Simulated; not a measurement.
# TmSn3, PBE: a self-consistent calculation at fixed positions

Program: an electronic-structure code (development build), plane waves with its own PAW datasets. The cell is a known structure type with other elements put in, then strained and with its atoms displaced. It was generated, and needn't be a real material.

## Input

Lengths are in Å, energies in eV and positions fractional. Keys for the starting density, mixing and convergence are left out.

```yaml
crystal:
  lattice:
    - [4.588114, -0.008987, -0.007198]
    - [-0.008987, 4.641822, 0.001107]
    - [-0.007198, 0.001107, 4.504888]
  atoms:
    - { symbol: Tm, position: [0.000605, 0.905678, 0.046896] }
    - { symbol: Sn, position: [0.059676, 0.515481, 0.563617] }
    - { symbol: Sn, position: [0.621242, 0.052244, 0.513838] }
    - { symbol: Sn, position: [0.465438, 0.468576, 0.034033] }
kpoints:
  mp_grid: { grid: [4, 4, 4], shift: [0.0, 0.5, 0.0] }
magnetization:
  spin_polarized: false
scf:
  occupations: { method: fermi_dirac }
  lower_state_search: "off"
hamiltonian:
  pseudopotentials: { kind: paw }
  xc: pbe
basis:
  ecutwfc: 420
```

## Result

- Free energy: -30984.5708 eV per cell, -7746.1427 eV per atom (its zero depends on the PAW datasets)
- Energy extrapolated to zero smearing: -30984.4128 eV per cell
- Valence electrons: 65
- k-points at the start of the run: 32
- Spin: not polarised

Electrons near each atom are the smooth valence density's integral over a sphere (radii in Å: Tm 1.40, Sn 1.40). The spheres may overlap, only waves up to 11 Å⁻¹ are summed, and the values aren't ionic charges.

| Atom | Electrons |
|---|---|
| Tm 1 | 21.06 |
| Sn 2 | 12.38 |
| Sn 3 | 12.35 |
| Sn 4 | 12.36 |

Long-wave Fourier components of the smooth valence density, as its integral over the cell times exp(-iG·r), in electrons:

| h k l | d, Å | Re | Im |
|---|---|---|---|
| 0 1 0 | 4.642 | 4.70 | 6.20 |
| 1 0 0 | 4.588 | 10.8 | 1.14 |
| 0 0 1 | 4.505 | 8.10 | -2.70 |
| 1 -1 0 | 3.269 | 6.02 | -3.03 |
| 1 1 0 | 3.257 | 9.87 | 24.4 |
| 0 1 1 | 3.233 | 6.68 | 4.37 |
| 0 1 -1 | 3.232 | 2.24 | 14.0 |
| 1 0 -1 | 3.220 | 5.91 | -4.51 |
| 1 0 1 | 3.209 | 6.55 | -5.26 |
| 1 -1 -1 | 2.649 | 34.9 | -4.24 |
| 1 -1 1 | 2.643 | 28.1 | -20.9 |
| 1 1 -1 | 2.642 | 26.1 | 8.93 |
| 1 1 1 | 2.637 | 28.4 | -6.50 |
| 0 2 0 | 2.321 | 21.9 | 9.62 |

This state isn't known to be the ground state.
